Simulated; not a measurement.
# BiCm, PBE: a self-consistent calculation at fixed positions

Program: an electronic-structure code (development build), plane waves with its own PAW datasets. The cell matches entry 1527406 of the Crystallography Open Database, at 1.032 times its volume per atom.

## Input

Lengths are in Å, energies in eV and positions fractional. Keys for the starting density, mixing and convergence are left out.

```yaml
crystal:
  lattice:
    - [0.0, 3.197308, 3.197308]
    - [3.197308, 0.0, 3.197308]
    - [3.197308, 3.197308, 0.0]
  atoms:
    - { symbol: Bi, position: [0.0, 0.0, 0.0] }
    - { symbol: Cm, position: [0.5, 0.5, 0.5] }
kpoints:
  mp_grid: { grid: [5, 5, 5], shift: [0.0, 0.0, 0.0] }
magnetization:
  spin_polarized: false
scf:
  occupations: { method: gaussian, width: 0.0871 }
  lower_state_search: "off"
hamiltonian:
  pseudopotentials: { kind: paw }
  xc: pbe
basis:
  ecutwfc: 420
```

## Result

- Free energy: -28587.0985 eV per cell, -14293.5492 eV per atom (its zero depends on the PAW datasets)
- Energy extrapolated to zero smearing: -28587.0177 eV per cell
- Valence electrons: 33
- k-points at the start of the run: 10
- Spin: not polarised

Electrons near each atom are the smooth valence density's integral over a sphere (radii in Å: Bi 1.40, Cm 1.40). The spheres may overlap, only waves up to 11 Å⁻¹ are summed, and the values aren't ionic charges.

| Atom | Electrons |
|---|---|
| Bi 1 | 13.02 |
| Cm 2 | 15.44 |

Long-wave Fourier components of the smooth valence density, as its integral over the cell times exp(-iG·r), in electrons:

| h k l | d, Å | Re | Im |
|---|---|---|---|
| 0 0 1 | 3.692 | -1.89 | 0.00 |
| 0 1 0 | 3.692 | -1.89 | 0.00 |
| 1 0 0 | 3.692 | -1.89 | 0.00 |
| 1 1 1 | 3.692 | -1.89 | 0.00 |
| 0 1 1 | 3.197 | 18.7 | 0.00 |
| 1 0 1 | 3.197 | 18.7 | 0.00 |
| 1 1 0 | 3.197 | 18.7 | 0.00 |
| 0 1 -1 | 2.261 | 12.2 | 0.00 |
| 1 0 -1 | 2.261 | 12.2 | 0.00 |
| 1 1 2 | 2.261 | 12.2 | 0.00 |
| 1 2 1 | 2.261 | 12.2 | 0.00 |
| 1 -1 0 | 2.261 | 12.2 | 0.00 |
| 2 1 1 | 2.261 | 12.2 | 0.00 |
| 0 1 2 | 1.928 | -1.20 | 0.00 |

This state isn't known to be the ground state.
